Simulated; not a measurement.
# ZrN, r2SCAN: a self-consistent calculation at fixed positions

Program: an electronic-structure code (development build), plane waves with its own PAW datasets. The cell matches entry 9008778 of the Crystallography Open Database, at 1.030 times its volume per atom.

## Input

Lengths are in Å, energies in eV and positions fractional. Keys for the starting density, mixing and convergence are left out.

```yaml
crystal:
  lattice:
    - [0.0, 2.32772441, 2.32772441]
    - [2.32772441, 0.0, 2.32772441]
    - [2.32772441, 2.32772441, 0.0]
  atoms:
    - { symbol: Zr, position: [0.0, 0.0, 0.0] }
    - { symbol: "N", position: [0.5, 0.5, 0.5] }
kpoints:
  mp_grid: { grid: [7, 7, 7], shift: [0.0, 0.0, 0.0] }
magnetization:
  spin_polarized: false
scf:
  occupations: { method: fermi_dirac }
  lower_state_search: "off"
hamiltonian:
  pseudopotentials: { kind: paw }
  xc: r2scan
basis:
  ecutwfc: 500
```

## Result

- Free energy: -4583.6800 eV per cell, -2291.8400 eV per atom (its zero depends on the PAW datasets)
- Energy extrapolated to zero smearing: -4583.6667 eV per cell
- Valence electrons: 17
- k-points at the start of the run: 20
- Spin: not polarised

Electrons near each atom are the smooth valence density's integral over a sphere (radii in Å: Zr 1.40, N 1.02). The spheres may overlap, only waves up to 11 Å⁻¹ are summed, and the values aren't ionic charges.

| Atom | Electrons |
|---|---|
| Zr 1 | 10.20 |
| N 2 | 4.96 |

Long-wave Fourier components of the smooth valence density, as its integral over the cell times exp(-iG·r), in electrons:

| h k l | d, Å | Re | Im |
|---|---|---|---|
| 0 0 1 | 2.688 | 2.01 | 0.00 |
| 0 1 0 | 2.688 | 2.01 | 0.00 |
| 1 0 0 | 2.688 | 2.01 | 0.00 |
| 1 1 1 | 2.688 | 2.01 | 0.00 |
| 0 1 1 | 2.328 | 6.83 | 0.00 |
| 1 0 1 | 2.328 | 6.83 | 0.00 |
| 1 1 0 | 2.328 | 6.83 | 0.00 |
| 0 1 -1 | 1.646 | 3.26 | 0.00 |
| 1 0 -1 | 1.646 | 3.26 | 0.00 |
| 1 1 2 | 1.646 | 3.26 | 0.00 |
| 1 -1 0 | 1.646 | 3.26 | 0.00 |
| 1 2 1 | 1.646 | 3.26 | 0.00 |
| 2 1 1 | 1.646 | 3.26 | 0.00 |
| 0 1 2 | 1.404 | 0.28 | 0.00 |

This state isn't known to be the ground state.
